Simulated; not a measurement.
# O2N4H8C2, BLYP: a self-consistent calculation at fixed positions

Program: an electronic-structure code (development build), plane waves with its own PAW datasets. The cell matches entry 1566514 of the Crystallography Open Database, at 1.034 times its volume per atom.

## Input

Lengths are in Å, energies in eV and positions fractional. Keys for the starting density, mixing and convergence are left out.

```yaml
crystal:
  lattice:
    - [5.64116846, 0.0, 0.0]
    - [0.0, 5.64116846, 0.0]
    - [0.0, 0.0, 4.73906694]
  atoms:
    - { symbol: O, position: [0.0, 0.5, 0.59624] }
    - { symbol: O, position: [0.5, 0.0, 0.40376] }
    - { symbol: "N", position: [0.14477, 0.64477, 0.17852] }
    - { symbol: "N", position: [0.64477, 0.85523, 0.82148] }
    - { symbol: "N", position: [0.85523, 0.35523, 0.17852] }
    - { symbol: "N", position: [0.35523, 0.14477, 0.82148] }
    - { symbol: H, position: [0.2547, 0.7547, 0.2852] }
    - { symbol: H, position: [0.7547, 0.7453, 0.7148] }
    - { symbol: H, position: [0.7453, 0.2453, 0.2852] }
    - { symbol: H, position: [0.2453, 0.2547, 0.7148] }
    - { symbol: H, position: [0.1427, 0.6427, 0.9649] }
    - { symbol: H, position: [0.6427, 0.8573, 0.0351] }
    - { symbol: H, position: [0.8573, 0.3573, 0.9649] }
    - { symbol: H, position: [0.3573, 0.1427, 0.0351] }
    - { symbol: C, position: [0.0, 0.5, 0.32825] }
    - { symbol: C, position: [0.5, 0.0, 0.67175] }
kpoints:
  mp_grid: { grid: [3, 3, 4], shift: [0.0, 0.0, 0.5] }
magnetization:
  spin_polarized: false
scf:
  occupations: { method: fermi_dirac }
hamiltonian:
  pseudopotentials: { kind: paw }
  xc: blyp
basis:
  ecutwfc: 420
```

## Result

- Free energy: -3313.7393 eV per cell, -207.1087 eV per atom (its zero depends on the PAW datasets)
- Energy extrapolated to zero smearing: -3313.7393 eV per cell
- Valence electrons: 48
- k-points at the start of the run: 6
- Spin: not polarised

Electrons near each atom are the smooth valence density's integral over a sphere (radii in Å: O 0.95, N 1.02, H 0.66, C 1.06). The spheres may overlap, only waves up to 11 Å⁻¹ are summed, and the values aren't ionic charges.

| Atom | Electrons |
|---|---|
| O 1 | 5.95 |
| O 2 | 5.95 |
| N 3 | 5.62 |
| N 4 | 5.62 |
| N 5 | 5.62 |
| N 6 | 5.62 |
| H 7 | 0.95 |
| H 8 | 0.95 |
| H 9 | 0.95 |
| H 10 | 0.95 |
| H 11 | 0.95 |
| H 12 | 0.95 |
| H 13 | 0.95 |
| H 14 | 0.95 |
| C 15 | 5.49 |
| C 16 | 5.49 |

Long-wave Fourier components of the smooth valence density, as its integral over the cell times exp(-iG·r), in electrons:

| h k l | d, Å | Re | Im |
|---|---|---|---|
| 0 0 1 | 4.739 | -1.85 | 0.00 |
| 1 1 0 | 3.989 | -22.7 | 0.00 |
| 1 -1 0 | 3.989 | -22.7 | 0.00 |
| 0 1 1 | 3.629 | 0.00 | 6.95 |
| 0 1 -1 | 3.629 | 0.00 | -6.95 |
| 1 0 1 | 3.629 | 0.00 | -6.95 |
| 1 0 -1 | 3.629 | 0.00 | 6.95 |
| 1 1 1 | 3.052 | 6.39 | -9.78 |
| 1 1 -1 | 3.052 | 6.39 | 9.78 |
| 1 -1 1 | 3.052 | 6.39 | 9.78 |
| 1 -1 -1 | 3.052 | 6.39 | -9.78 |
| 0 2 0 | 2.821 | 6.75 | 0.00 |
| 2 0 0 | 2.821 | 6.75 | 0.00 |
| 1 2 0 | 2.523 | -10.5 | 0.00 |

This state isn't known to be the ground state.
